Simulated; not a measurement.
# Cl8SbI3, a composed functional: a self-consistent calculation at fixed positions

Program: an electronic-structure code (development build), plane waves with its own PAW datasets. The cell is a known structure type with other elements put in, then strained and with its atoms displaced. It was generated, and needn't be a real material.

## Input

Lengths are in Å, energies in eV and positions fractional. Keys for the starting density, mixing and convergence are left out.

```yaml
crystal:
  lattice:
    - [6.992252, -0.020439, 0.004688]
    - [1.071013, 7.088622, 0.048189]
    - [0.932219, 0.176621, 7.591078]
  atoms:
    - { symbol: Cl, position: [0.717417, 0.69794, 0.449858] }
    - { symbol: Cl, position: [0.293013, 0.333658, 0.586356] }
    - { symbol: Cl, position: [0.852912, 0.230471, 0.490202] }
    - { symbol: Cl, position: [0.143561, 0.755292, 0.50441] }
    - { symbol: Cl, position: [0.487256, 0.219, 0.907232] }
    - { symbol: Cl, position: [0.532307, 0.732844, 0.064252] }
    - { symbol: Sb, position: [0.02311, 0.481968, 0.483994] }
    - { symbol: I, position: [0.677865, 0.195881, 0.163085] }
    - { symbol: I, position: [0.336797, 0.786558, 0.830758] }
    - { symbol: I, position: [0.997515, 0.975645, 0.018425] }
    - { symbol: Cl, position: [0.090077, 0.462087, 0.186503] }
    - { symbol: Cl, position: [0.903288, 0.538576, 0.764474] }
kpoints:
  mp_grid: { grid: [3, 3, 3], shift: [0.0, 0.0, 0.0] }
magnetization:
  spin_polarized: false
scf:
  occupations: { method: fermi_dirac }
  lower_state_search: "off"
hamiltonian:
  pseudopotentials: { kind: paw }
  xc: { exchange: r2scan, correlation: pbesol }
basis:
  ecutwfc: 500
```

## Result

- Free energy: -37818.6032 eV per cell, -3151.5503 eV per atom (its zero depends on the PAW datasets)
- Energy extrapolated to zero smearing: -37818.6029 eV per cell
- Valence electrons: 122
- k-points at the start of the run: 14
- Spin: not polarised

Electrons near each atom are the smooth valence density's integral over a sphere (radii in Å: Cl 1.28, Sb 1.40, I 1.40). The spheres may overlap, only waves up to 11 Å⁻¹ are summed, and the values aren't ionic charges.

| Atom | Electrons |
|---|---|
| Cl 1 | 6.25 |
| Cl 2 | 6.33 |
| Cl 3 | 6.29 |
| Cl 4 | 6.34 |
| Cl 5 | 6.12 |
| Cl 6 | 6.17 |
| Sb 7 | 13.54 |
| I 8 | 14.93 |
| I 9 | 14.98 |
| I 10 | 15.05 |
| Cl 11 | 6.29 |
| Cl 12 | 6.37 |

Long-wave Fourier components of the smooth valence density, as its integral over the cell times exp(-iG·r), in electrons:

| h k l | d, Å | Re | Im |
|---|---|---|---|
| 0 0 1 | 7.589 | 7.48 | -0.23 |
| 0 1 0 | 7.089 | -5.30 | 2.11 |
| 1 0 0 | 6.869 | 16.4 | 0.23 |
| 1 0 1 | 5.418 | 4.00 | -3.40 |
| 1 1 0 | 5.325 | 9.31 | 4.14 |
| 0 1 1 | 5.261 | 14.0 | 0.11 |
| 0 1 -1 | 5.104 | 46.4 | 4.37 |
| 1 0 -1 | 4.820 | -35.3 | 6.50 |
| 1 -1 0 | 4.617 | -26.7 | 4.21 |
| 1 1 1 | 4.612 | 40.2 | -0.61 |
| 1 1 -1 | 4.144 | 15.5 | 2.41 |
| 1 -1 1 | 4.051 | 14.2 | -2.87 |
| 1 -1 -1 | 3.845 | 2.22 | -2.46 |
| 0 0 2 | 3.795 | 21.9 | -3.65 |

This state isn't known to be the ground state.
